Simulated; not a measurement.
# Sn4Se4, r2SCANh: a self-consistent calculation at fixed positions

Program: an electronic-structure code (development build), plane waves with its own PAW datasets. The cell is a known structure type with other elements put in, at an estimated volume. It was generated, and needn't be a real material.

## Input

Lengths are in Å, energies in eV and positions fractional. Keys for the starting density, mixing and convergence are left out.

```yaml
crystal:
  lattice:
    - [6.897713, 0.0, 0.0]
    - [0.0, 3.72959, 0.0]
    - [0.0, 0.0, 6.64153]
  atoms:
    - { symbol: Sn, position: [0.01, 0.25, 0.81] }
    - { symbol: Sn, position: [0.49, 0.75, 0.31] }
    - { symbol: Sn, position: [0.51, 0.25, 0.69] }
    - { symbol: Sn, position: [0.99, 0.75, 0.19] }
    - { symbol: Se, position: [0.22, 0.25, 0.42] }
    - { symbol: Se, position: [0.28, 0.75, 0.92] }
    - { symbol: Se, position: [0.72, 0.25, 0.08] }
    - { symbol: Se, position: [0.78, 0.75, 0.58] }
kpoints:
  mp_grid: { grid: [2, 3, 2], shift: [0, 0, 0] }
magnetization:
  spin_polarized: false
scf:
  occupations: { method: methfessel_paxton, width: 0.0615 }
hamiltonian:
  pseudopotentials: { kind: paw }
  xc: r2scanh
basis:
  ecutwfc: 500
```

## Result

The hybrid ran on the mesh above. Its free energy and density were then corrected to a 3×5×3 mesh, by adding the change that an r2SCAN run showed between the two meshes.

- Free energy: -46064.6310 eV per cell, -5758.0789 eV per atom (its zero depends on the PAW datasets)
- Valence electrons: 120
- k-points at the start of the run: 8
- Spin: not polarised

Electrons near each atom are the smooth valence density's integral over a sphere (radii in Å: Sn 1.40, Se 1.40). The spheres may overlap, only waves up to 11 Å⁻¹ are summed, and the values aren't ionic charges.

| Atom | Electrons |
|---|---|
| Sn 1 | 12.28 |
| Sn 2 | 12.28 |
| Sn 3 | 12.28 |
| Sn 4 | 12.28 |
| Se 5 | 15.20 |
| Se 6 | 15.20 |
| Se 7 | 15.20 |
| Se 8 | 15.20 |

Long-wave Fourier components of the smooth valence density, as its integral over the cell times exp(-iG·r), in electrons:

| h k l | d, Å | Re | Im |
|---|---|---|---|
| 1 0 1 | 4.784 | 7.09 | 0.00 |
| 1 0 -1 | 4.784 | 7.09 | 0.00 |
| 2 0 0 | 3.449 | -8.06 | 0.00 |
| 0 0 2 | 3.321 | -0.82 | 0.00 |
| 0 1 1 | 3.252 | 10.1 | 0.00 |
| 0 1 -1 | 3.252 | -10.1 | 0.00 |
| 2 0 1 | 3.061 | -3.95 | 0.00 |
| 2 0 -1 | 3.061 | 3.95 | 0.00 |
| 1 0 2 | 2.992 | 37.6 | 0.00 |
| 1 0 -2 | 2.992 | -37.6 | 0.00 |
| 1 1 1 | 2.941 | 36.4 | 0.00 |
| 1 1 -1 | 2.941 | 36.4 | 0.00 |
| 1 -1 1 | 2.941 | -36.4 | 0.00 |
| 1 -1 -1 | 2.941 | -36.4 | 0.00 |

This state isn't known to be the ground state.
